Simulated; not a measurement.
# Lu2S4Rb2Sn2P2Na2, r2SCAN: a self-consistent calculation at fixed positions

Program: an electronic-structure code (development build), plane waves with its own PAW datasets. The cell is a stack of two films. It was generated, and needn't be a real material.

## Input

Lengths are in Å, energies in eV and positions fractional. Keys for the starting density, mixing and convergence are left out.

```yaml
crystal:
  lattice:
    - [4.020267, -0.019766, 0.003948]
    - [2.027247, -3.482564, -0.006426]
    - [0.027005, 0.06635, 27.31221]
  atoms:
    - { symbol: Lu, position: [0.735274, 0.796742, 0.100189] }
    - { symbol: Lu, position: [0.434236, 0.448041, 0.385083] }
    - { symbol: S, position: [0.360765, 0.525968, 0.14525] }
    - { symbol: S, position: [0.072301, 0.102724, 0.438338] }
    - { symbol: S, position: [0.107475, 0.11453, 0.043307] }
    - { symbol: S, position: [0.708986, 0.799453, 0.321004] }
    - { symbol: Rb, position: [0.007782, 0.158795, 0.238081] }
    - { symbol: Rb, position: [0.747777, 0.779939, 0.526237] }
    - { symbol: Sn, position: [0.873478, 0.950224, 0.619901] }
    - { symbol: Sn, position: [0.897249, 0.88537, 0.831671] }
    - { symbol: P, position: [0.246307, 0.229148, 0.673325] }
    - { symbol: P, position: [0.533812, 0.593771, 0.877216] }
    - { symbol: Na, position: [0.55247, 0.582009, 0.738352] }
    - { symbol: Na, position: [0.264943, 0.277114, 0.952879] }
kpoints:
  mp_grid: { grid: [5, 5, 1], shift: [0.0, 0.5, 0.0] }
magnetization:
  spin_polarized: false
scf:
  occupations: { method: fermi_dirac }
  lower_state_search: "off"
hamiltonian:
  pseudopotentials: { kind: paw }
  xc: r2scan
basis:
  ecutwfc: 500
```

## Result

- Free energy: -56255.9016 eV per cell, -4018.2787 eV per atom (its zero depends on the PAW datasets)
- Energy extrapolated to zero smearing: -56255.8916 eV per cell
- Valence electrons: 148
- k-points at the start of the run: 13
- Spin: not polarised

Electrons near each atom are the smooth valence density's integral over a sphere (radii in Å: Lu 1.40, S 1.32, Rb 1.40, Sn 1.40, P 1.39, Na 1.40). The spheres may overlap, only waves up to 11 Å⁻¹ are summed, and the values aren't ionic charges.

| Atom | Electrons |
|---|---|
| Lu 1 | 22.84 |
| Lu 2 | 22.69 |
| S 3 | 5.51 |
| S 4 | 5.42 |
| S 5 | 5.36 |
| S 6 | 5.32 |
| Rb 7 | 7.48 |
| Rb 8 | 7.55 |
| Sn 9 | 12.26 |
| Sn 10 | 12.24 |
| P 11 | 4.36 |
| P 12 | 4.46 |
| Na 13 | 8.23 |
| Na 14 | 8.20 |

Long-wave Fourier components of the smooth valence density, as its integral over the cell times exp(-iG·r), in electrons:

| h k l | d, Å | Re | Im |
|---|---|---|---|
| 0 0 1 | 27.312 | 0.54 | -11.4 |
| 0 0 2 | 13.656 | 4.04 | -0.62 |
| 0 0 3 | 9.104 | 2.97 | -29.9 |
| 0 0 4 | 6.828 | -43.2 | -10.4 |
| 0 0 5 | 5.462 | 2.01 | 0.65 |
| 0 0 6 | 4.552 | -19.6 | 0.69 |
| 0 0 7 | 3.902 | -10.9 | 37.8 |
| 1 1 0 | 3.494 | -2.28 | 20.5 |
| 0 1 0 | 3.473 | 1.07 | 16.4 |
| 1 1 -1 | 3.466 | -23.0 | -12.0 |
| 1 1 1 | 3.466 | -25.7 | -2.37 |
| 1 0 0 | 3.465 | -6.94 | 18.2 |
| 0 1 -1 | 3.447 | 12.8 | -1.91 |
| 0 1 1 | 3.443 | 4.95 | 18.7 |

This state isn't known to be the ground state.
